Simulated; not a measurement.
# O2Nd2F2, a composed functional: a self-consistent calculation at fixed positions

Program: an electronic-structure code (development build), plane waves with its own PAW datasets. The cell matches entry 1531113 of the Crystallography Open Database, at 1.036 times its volume per atom.

## Input

Lengths are in Å, energies in eV and positions fractional. Keys for the starting density, mixing and convergence are left out.

```yaml
crystal:
  lattice:
    - [1.998815, 3.46204, 0.0]
    - [-1.998815, 3.46204, 0.0]
    - [0.0, -2.308027, 6.621396]
  atoms:
    - { symbol: O, position: [0.1218, 0.1218, 0.3654] }
    - { symbol: O, position: [0.8782, 0.8782, 0.6346] }
    - { symbol: Nd, position: [0.2424, 0.2424, 0.7272], spin: 3.0 }
    - { symbol: Nd, position: [0.7576, 0.7576, 0.2728], spin: 3.0 }
    - { symbol: F, position: [0.3701, 0.3701, 0.1103] }
    - { symbol: F, position: [0.6299, 0.6299, 0.8897] }
kpoints:
  mp_grid: { grid: [5, 5, 3], shift: [0, 0, 0] }
magnetization:
  spin_polarized: true
scf:
  occupations: { method: fermi_dirac }
hamiltonian:
  pseudopotentials: { kind: paw }
  xc: { exchange: pbesol, correlation: pbesol, exx: { coeff: 0.143 } }
basis:
  ecutwfc: 420
```

## Result

- Free energy: -17242.9071 eV per cell, -2873.8179 eV per atom (its zero depends on the PAW datasets)
- Energy extrapolated to zero smearing: -17242.9071 eV per cell
- Valence electrons: 54
- k-points at the start of the run: 24
- Spin: collinear
- Total spin moment of the cell: about 6.0 μB

Electrons near each atom are the smooth valence density's integral over a sphere (radii in Å: O 0.95, Nd 1.40, F 0.96). The spheres may overlap, only waves up to 11 Å⁻¹ are summed, and the values aren't ionic charges. The spin moments are the program's own, from other spheres that don't overlap.

| Atom | Electrons | Spin moment, μB |
|---|---|---|
| O 1 | 5.69 | -0.03 |
| O 2 | 5.69 | -0.03 |
| Nd 3 | 11.44 | 2.91 |
| Nd 4 | 11.44 | 2.91 |
| F 5 | 6.73 | 0.00 |
| F 6 | 6.73 | 0.00 |

Long-wave Fourier components of the smooth valence density, as its integral over the cell times exp(-iG·r), in electrons:

| h k l | d, Å | Re | Im |
|---|---|---|---|
| 0 0 1 | 6.621 | -0.67 | 0.00 |
| 1 0 0 | 3.411 | -0.12 | 0.00 |
| 1 1 -1 | 3.411 | -0.12 | 0.00 |
| 0 1 0 | 3.411 | -0.12 | 0.00 |
| 0 0 2 | 3.311 | -13.1 | 0.00 |
| 1 0 -1 | 3.269 | -14.8 | 0.00 |
| 0 1 -1 | 3.269 | -14.8 | 0.00 |
| 1 1 0 | 3.269 | -14.8 | 0.00 |
| 1 0 1 | 2.840 | -7.49 | 0.00 |
| 1 1 -2 | 2.840 | -7.49 | 0.00 |
| 0 1 1 | 2.840 | -7.49 | 0.00 |
| 1 0 -2 | 2.610 | 2.17 | 0.00 |
| 0 1 -2 | 2.610 | 2.17 | 0.00 |
| 1 1 1 | 2.610 | 2.17 | 0.00 |

This state isn't known to be the ground state. An open f shell has many self-consistent states, and a run often ends in a higher one.
